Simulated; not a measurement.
# O6LuSr2Re, r2SCAN0: a self-consistent calculation at fixed positions

Program: an electronic-structure code (development build), plane waves with its own PAW datasets. The cell is a known structure type with other elements put in, at an estimated volume. It was generated, and needn't be a real material.

## Input

Lengths are in Å, energies in eV and positions fractional. Keys for the starting density, mixing and convergence are left out.

```yaml
crystal:
  lattice:
    - [0.0, 4.039143, 4.039143]
    - [4.039143, 0.0, 4.039143]
    - [4.039143, 4.039143, 0.0]
  atoms:
    - { symbol: O, position: [0.75, 0.25, 0.25] }
    - { symbol: O, position: [0.25, 0.75, 0.25] }
    - { symbol: O, position: [0.25, 0.75, 0.75] }
    - { symbol: O, position: [0.75, 0.25, 0.75] }
    - { symbol: O, position: [0.25, 0.25, 0.75] }
    - { symbol: O, position: [0.75, 0.75, 0.25] }
    - { symbol: Lu, position: [0.5, 0.5, 0.5] }
    - { symbol: Sr, position: [0.25, 0.25, 0.25] }
    - { symbol: Sr, position: [0.75, 0.75, 0.75] }
    - { symbol: Re, position: [0.0, 0.0, 0.0] }
kpoints:
  mp_grid: { grid: [2, 2, 2], shift: [0, 0, 0] }
magnetization:
  spin_polarized: false
scf:
  occupations: { method: fermi_dirac, width: 0.017 }
hamiltonian:
  pseudopotentials: { kind: paw }
  xc: r2scan0
basis:
  ecutwfc: 500
```

## Result

The hybrid ran on the mesh above. Its free energy and density were then corrected to a 4×4×4 mesh, by adding the change that an r2SCAN run showed between the two meshes.

- Free energy: -36144.8034 eV per cell, -3614.4803 eV per atom (its zero depends on the PAW datasets)
- Valence electrons: 96
- k-points at the start of the run: 3
- Spin: not polarised

Electrons near each atom are the smooth valence density's integral over a sphere (radii in Å: O 0.95, Lu 1.40, Sr 1.40, Re 1.40). The spheres may overlap, only waves up to 11 Å⁻¹ are summed, and the values aren't ionic charges.

| Atom | Electrons |
|---|---|
| O 1 | 5.80 |
| O 2 | 5.80 |
| O 3 | 5.80 |
| O 4 | 5.80 |
| O 5 | 5.80 |
| O 6 | 5.80 |
| Lu 7 | 24.06 |
| Sr 8 | 7.97 |
| Sr 9 | 7.97 |
| Re 10 | 13.93 |

Long-wave Fourier components of the smooth valence density, as its integral over the cell times exp(-iG·r), in electrons:

| h k l | d, Å | Re | Im |
|---|---|---|---|
| 0 0 1 | 4.664 | -9.78 | 0.00 |
| 0 1 0 | 4.664 | -9.78 | 0.00 |
| 1 0 0 | 4.664 | -9.78 | 0.00 |
| 1 1 1 | 4.664 | -9.78 | 0.00 |
| 0 1 1 | 4.039 | 28.3 | 0.00 |
| 1 0 1 | 4.039 | 28.3 | 0.00 |
| 1 1 0 | 4.039 | 28.3 | 0.00 |
| 0 1 -1 | 2.856 | 24.2 | 0.00 |
| 1 0 -1 | 2.856 | 24.2 | 0.00 |
| 1 1 2 | 2.856 | 24.2 | 0.00 |
| 1 2 1 | 2.856 | 24.2 | 0.00 |
| 1 -1 0 | 2.856 | 24.2 | 0.00 |
| 2 1 1 | 2.856 | 24.2 | 0.00 |
| 0 1 2 | 2.436 | -8.83 | 0.00 |

This state isn't known to be the ground state.
